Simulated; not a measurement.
# RbNb, a composed functional: a self-consistent calculation at fixed positions

Program: an electronic-structure code (development build), plane waves with its own PAW datasets. The cell is a known structure type with other elements put in, at an estimated volume. It was generated, and needn't be a real material.

## Input

Lengths are in Å, energies in eV and positions fractional. Keys for the starting density, mixing and convergence are left out.

```yaml
crystal:
  lattice:
    - [0.0, 3.173424, 3.173424]
    - [3.173424, 0.0, 3.173424]
    - [3.173424, 3.173424, 0.0]
  atoms:
    - { symbol: Rb, position: [0.0, 0.0, 0.0] }
    - { symbol: Nb, position: [0.5, 0.5, 0.5] }
kpoints:
  mp_grid: { grid: [5, 5, 5], shift: [0.0, 0.0, 0.0] }
magnetization:
  spin_polarized: false
scf:
  occupations: { method: fermi_dirac }
  lower_state_search: "off"
hamiltonian:
  pseudopotentials: { kind: paw }
  xc: { exchange: { b88: 0.44, slater: 0.56 }, correlation: pbe }
basis:
  ecutwfc: 420
```

## Result

- Free energy: -7660.5141 eV per cell, -3830.2571 eV per atom (its zero depends on the PAW datasets)
- Energy extrapolated to zero smearing: -7660.4162 eV per cell
- Valence electrons: 22
- k-points at the start of the run: 10
- Spin: not polarised

Electrons near each atom are the smooth valence density's integral over a sphere (radii in Å: Rb 1.40, Nb 1.40). The spheres may overlap, only waves up to 11 Å⁻¹ are summed, and the values aren't ionic charges.

| Atom | Electrons |
|---|---|
| Rb 1 | 7.59 |
| Nb 2 | 11.01 |

Long-wave Fourier components of the smooth valence density, as its integral over the cell times exp(-iG·r), in electrons:

| h k l | d, Å | Re | Im |
|---|---|---|---|
| 0 0 1 | 3.664 | -2.98 | 0.00 |
| 0 1 0 | 3.664 | -2.98 | 0.00 |
| 1 0 0 | 3.664 | -2.98 | 0.00 |
| 1 1 1 | 3.664 | -2.98 | 0.00 |
| 0 1 1 | 3.173 | 11.4 | 0.00 |
| 1 0 1 | 3.173 | 11.4 | 0.00 |
| 1 1 0 | 3.173 | 11.4 | 0.00 |
| 0 1 -1 | 2.244 | 7.16 | 0.00 |
| 1 0 -1 | 2.244 | 7.16 | 0.00 |
| 1 1 2 | 2.244 | 7.16 | 0.00 |
| 1 2 1 | 2.244 | 7.16 | 0.00 |
| 1 -1 0 | 2.244 | 7.16 | 0.00 |
| 2 1 1 | 2.244 | 7.16 | 0.00 |
| 0 1 2 | 1.914 | -1.91 | 0.00 |

This state isn't known to be the ground state.
